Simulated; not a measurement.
# Sb2Ni4Mg2Br2Ba2H2, LDA: a self-consistent calculation at fixed positions

Program: an electronic-structure code (development build), plane waves with its own PAW datasets. The cell is a stack of two films. It was generated, and needn't be a real material.

## Input

Lengths are in Å, energies in eV and positions fractional. Keys for the starting density, mixing and convergence are left out.

```yaml
crystal:
  lattice:
    - [4.411712, 0.146657, -0.027713]
    - [0.146657, 4.255393, -0.00671]
    - [-0.092466, -0.022387, 15.644578]
  atoms:
    - { symbol: Sb, position: [0.535846, 0.908106, 0.14409] }
    - { symbol: Sb, position: [0.037758, 0.377605, 0.348451] }
    - { symbol: Ni, position: [0.537682, 0.418672, 0.048295], spin: 2.0 }
    - { symbol: Ni, position: [0.038088, 0.895453, 0.238346], spin: 2.0 }
    - { symbol: Ni, position: [0.077331, 0.895054, 0.046949], spin: 2.0 }
    - { symbol: Ni, position: [0.54592, 0.389065, 0.238994], spin: 2.0 }
    - { symbol: Mg, position: [0.053582, 0.33489, 0.136888] }
    - { symbol: Mg, position: [0.535712, 0.88435, 0.34735] }
    - { symbol: Br, position: [0.577632, 0.24306, 0.515283] }
    - { symbol: Br, position: [0.111404, 0.701136, 0.873956] }
    - { symbol: Ba, position: [0.580341, 0.224246, 0.799705] }
    - { symbol: Ba, position: [0.105912, 0.687199, 0.588752] }
    - { symbol: H, position: [0.04633, 0.210944, 0.698555] }
    - { symbol: H, position: [0.561859, 0.692323, 0.702721] }
kpoints:
  mp_grid: { grid: [4, 4, 2], shift: [0.0, 0.5, 0.5] }
magnetization:
  spin_polarized: true
scf:
  occupations: { method: cold, width: 0.0533 }
hamiltonian:
  pseudopotentials: { kind: paw }
  xc: lda
basis:
  ecutwfc: 420
```

## Result

- Free energy: -56552.8410 eV per cell, -4039.4886 eV per atom (its zero depends on the PAW datasets)
- Energy extrapolated to zero smearing: -56552.8420 eV per cell
- Valence electrons: 158
- k-points at the start of the run: 16
- Spin: collinear
- Total spin moment of the cell: about 0.3 μB

Electrons near each atom are the smooth valence density's integral over a sphere (radii in Å: Sb 1.40, Ni 1.38, Mg 1.40, Br 1.40, Ba 1.40, H 0.66). The spheres may overlap, only waves up to 11 Å⁻¹ are summed, and the values aren't ionic charges. The spin moments are the program's own, from other spheres that don't overlap.

| Atom | Electrons | Spin moment, μB |
|---|---|---|
| Sb 1 | 13.40 | 0.01 |
| Sb 2 | 13.16 | 0.01 |
| Ni 3 | 17.43 | 0.10 |
| Ni 4 | 17.67 | 0.03 |
| Ni 5 | 17.44 | 0.14 |
| Ni 6 | 17.68 | 0.04 |
| Mg 7 | 9.36 | 0.00 |
| Mg 8 | 8.93 | 0.00 |
| Br 9 | 6.12 | 0.00 |
| Br 10 | 6.07 | 0.00 |
| Ba 11 | 7.36 | 0.00 |
| Ba 12 | 7.36 | 0.00 |
| H 13 | 0.60 | 0.00 |
| H 14 | 0.61 | 0.00 |

Long-wave Fourier components of the smooth valence density, as its integral over the cell times exp(-iG·r), in electrons:

| h k l | d, Å | Re | Im |
|---|---|---|---|
| 0 0 1 | 15.644 | 30.1 | -63.5 |
| 0 0 2 | 7.822 | -16.7 | -23.9 |
| 0 0 3 | 5.215 | 3.21 | -2.39 |
| 1 0 0 | 4.404 | -2.29 | -5.51 |
| 1 0 -1 | 4.252 | -3.55 | -4.01 |
| 0 1 0 | 4.248 | -0.23 | -2.63 |
| 1 0 1 | 4.226 | -3.53 | -3.21 |
| 0 1 -1 | 4.102 | 6.65 | 7.76 |
| 0 1 1 | 4.097 | 1.47 | 0.21 |
| 0 0 4 | 3.911 | 7.38 | -33.0 |
| 1 0 -2 | 3.857 | 3.59 | -8.96 |
| 1 0 2 | 3.818 | -1.33 | -1.19 |
| 0 1 -2 | 3.737 | -7.41 | 8.69 |
| 0 1 2 | 3.729 | 0.46 | -0.59 |

This state isn't known to be the ground state.
